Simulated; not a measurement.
# Gd2Ru4, PBE: a self-consistent calculation at fixed positions

Program: an electronic-structure code (development build), plane waves with its own PAW datasets. The cell is a known structure type with other elements put in, at an estimated volume. It was generated, and needn't be a real material.

## Input

Lengths are in Å, energies in eV and positions fractional. Keys for the starting density, mixing and convergence are left out.

```yaml
crystal:
  lattice:
    - [0.0, 3.757427, 3.757427]
    - [3.757427, 0.0, 3.757427]
    - [3.757427, 3.757427, 0.0]
  atoms:
    - { symbol: Gd, position: [0.0, 0.0, 0.0] }
    - { symbol: Gd, position: [0.25, 0.25, 0.25] }
    - { symbol: Ru, position: [0.625, 0.625, 0.625] }
    - { symbol: Ru, position: [0.125, 0.625, 0.625] }
    - { symbol: Ru, position: [0.625, 0.625, 0.125] }
    - { symbol: Ru, position: [0.625, 0.125, 0.625] }
kpoints:
  mp_grid: { grid: [4, 4, 4], shift: [0.0, 0.0, 0.0] }
magnetization:
  spin_polarized: false
scf:
  occupations: { method: gaussian, width: 0.1366 }
  lower_state_search: "off"
hamiltonian:
  pseudopotentials: { kind: paw }
  xc: pbe
basis:
  ecutwfc: 420
```

## Result

- Free energy: -42166.0147 eV per cell, -7027.6691 eV per atom (its zero depends on the PAW datasets)
- Energy extrapolated to zero smearing: -42165.7390 eV per cell
- Valence electrons: 100
- k-points at the start of the run: 8
- Spin: not polarised

Electrons near each atom are the smooth valence density's integral over a sphere (radii in Å: Gd 1.40, Ru 1.40). The spheres may overlap, only waves up to 11 Å⁻¹ are summed, and the values aren't ionic charges.

| Atom | Electrons |
|---|---|
| Gd 1 | 16.00 |
| Gd 2 | 16.00 |
| Ru 3 | 15.25 |
| Ru 4 | 15.25 |
| Ru 5 | 15.25 |
| Ru 6 | 15.25 |

Long-wave Fourier components of the smooth valence density, as its integral over the cell times exp(-iG·r), in electrons:

| h k l | d, Å | Re | Im |
|---|---|---|---|
| 0 1 0 | 4.339 | -4.03 | 4.03 |
| 1 0 0 | 4.339 | -4.03 | 4.03 |
| 0 0 1 | 4.339 | -4.03 | 4.03 |
| 1 1 1 | 4.339 | -4.03 | -4.03 |
| 1 1 2 | 2.657 | 18.6 | 0.00 |
| 1 2 1 | 2.657 | 18.6 | 0.00 |
| 1 -1 0 | 2.657 | 18.6 | 0.00 |
| 2 1 1 | 2.657 | 18.6 | 0.00 |
| 0 1 -1 | 2.657 | 18.6 | 0.00 |
| 1 0 -1 | 2.657 | 18.6 | 0.00 |
| 0 2 1 | 2.266 | 17.7 | 17.7 |
| 1 1 -1 | 2.266 | 17.7 | -17.7 |
| 1 2 0 | 2.266 | 17.7 | 17.7 |
| 1 2 2 | 2.266 | 17.7 | -17.7 |

This state isn't known to be the ground state.
